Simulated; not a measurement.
# Ru2LiO6Ag3, PBE: a self-consistent calculation at fixed positions

Program: an electronic-structure code (development build), plane waves with its own PAW datasets. The cell is a slab in vacuum. It was generated, and needn't be a real material.

## Input

Lengths are in Å, energies in eV and positions fractional. Keys for the starting density, mixing and convergence are left out.

```yaml
crystal:
  lattice:
    - [5.257903, 0.0, 0.0]
    - [0.906044, -6.531597, 0.0]
    - [0.0, 0.0, 11.98701]
  atoms:
    - { symbol: Ru, position: [0.974777, 0.131689, 0.230889] }
    - { symbol: Ru, position: [0.483879, 0.057263, 0.113531] }
    - { symbol: Li, position: [0.46711, 0.197555, 0.352273] }
    - { symbol: O, position: [0.173798, 0.927121, 0.132749] }
    - { symbol: O, position: [0.27371, 0.273171, 0.20985] }
    - { symbol: O, position: [0.668857, 0.841642, 0.010834] }
    - { symbol: O, position: [0.764669, 0.214722, 0.084563] }
    - { symbol: O, position: [0.791863, 0.354077, 0.327821] }
    - { symbol: O, position: [0.683282, 0.97942, 0.248414] }
    - { symbol: Ag, position: [0.719929, 0.526204, 0.049946] }
    - { symbol: Ag, position: [0.730159, 0.663777, 0.289081] }
    - { symbol: Ag, position: [0.230879, 0.602601, 0.171346] }
kpoints:
  mp_grid: { grid: [4, 3, 1], shift: [0.0, 0.5, 0.0] }
magnetization:
  spin_polarized: false
scf:
  occupations: { method: fermi_dirac }
  lower_state_search: "off"
hamiltonian:
  pseudopotentials: { kind: paw }
  xc: pbe
basis:
  ecutwfc: 420
```

## Result

- Free energy: -38128.1713 eV per cell, -3177.3476 eV per atom (its zero depends on the PAW datasets)
- Energy extrapolated to zero smearing: -38127.9759 eV per cell
- Valence electrons: 128
- k-points at the start of the run: 7
- Spin: not polarised

Electrons near each atom are the smooth valence density's integral over a sphere (radii in Å: Ru 1.40, Li 1.40, O 0.95, Ag 1.40). The spheres may overlap, only waves up to 11 Å⁻¹ are summed, and the values aren't ionic charges.

| Atom | Electrons |
|---|---|
| Ru 1 | 15.51 |
| Ru 2 | 15.52 |
| Li 3 | 2.83 |
| O 4 | 5.64 |
| O 5 | 5.68 |
| O 6 | 5.47 |
| O 7 | 5.60 |
| O 8 | 5.56 |
| O 9 | 5.70 |
| Ag 10 | 18.04 |
| Ag 11 | 18.06 |
| Ag 12 | 17.96 |

Long-wave Fourier components of the smooth valence density, as the integral over the cell of the density times exp(-iG·r), in electrons:

| h k l | d, Å | Re | Im |
|---|---|---|---|
| 0 0 1 | 11.987 | 47.4 | -92.0 |
| 0 1 0 | 6.532 | -5.41 | 2.71 |
| 0 0 2 | 5.994 | -28.7 | -39.9 |
| 0 1 1 | 5.735 | -1.11 | 4.03 |
| 0 1 -1 | 5.735 | -0.16 | 1.83 |
| 1 0 0 | 5.208 | -6.63 | 26.8 |
| 1 0 1 | 4.777 | 1.29 | 3.95 |
| 1 0 -1 | 4.777 | -20.6 | 6.85 |
| 0 1 2 | 4.416 | -6.90 | -3.52 |
| 0 1 -2 | 4.416 | -2.90 | 7.59 |
| 1 1 0 | 4.376 | -7.53 | -14.5 |
| 1 1 1 | 4.110 | -6.53 | -1.07 |
| 1 1 -1 | 4.110 | 4.93 | -7.41 |
| 0 0 3 | 3.996 | -2.20 | 1.07 |

This state isn't known to be the ground state.
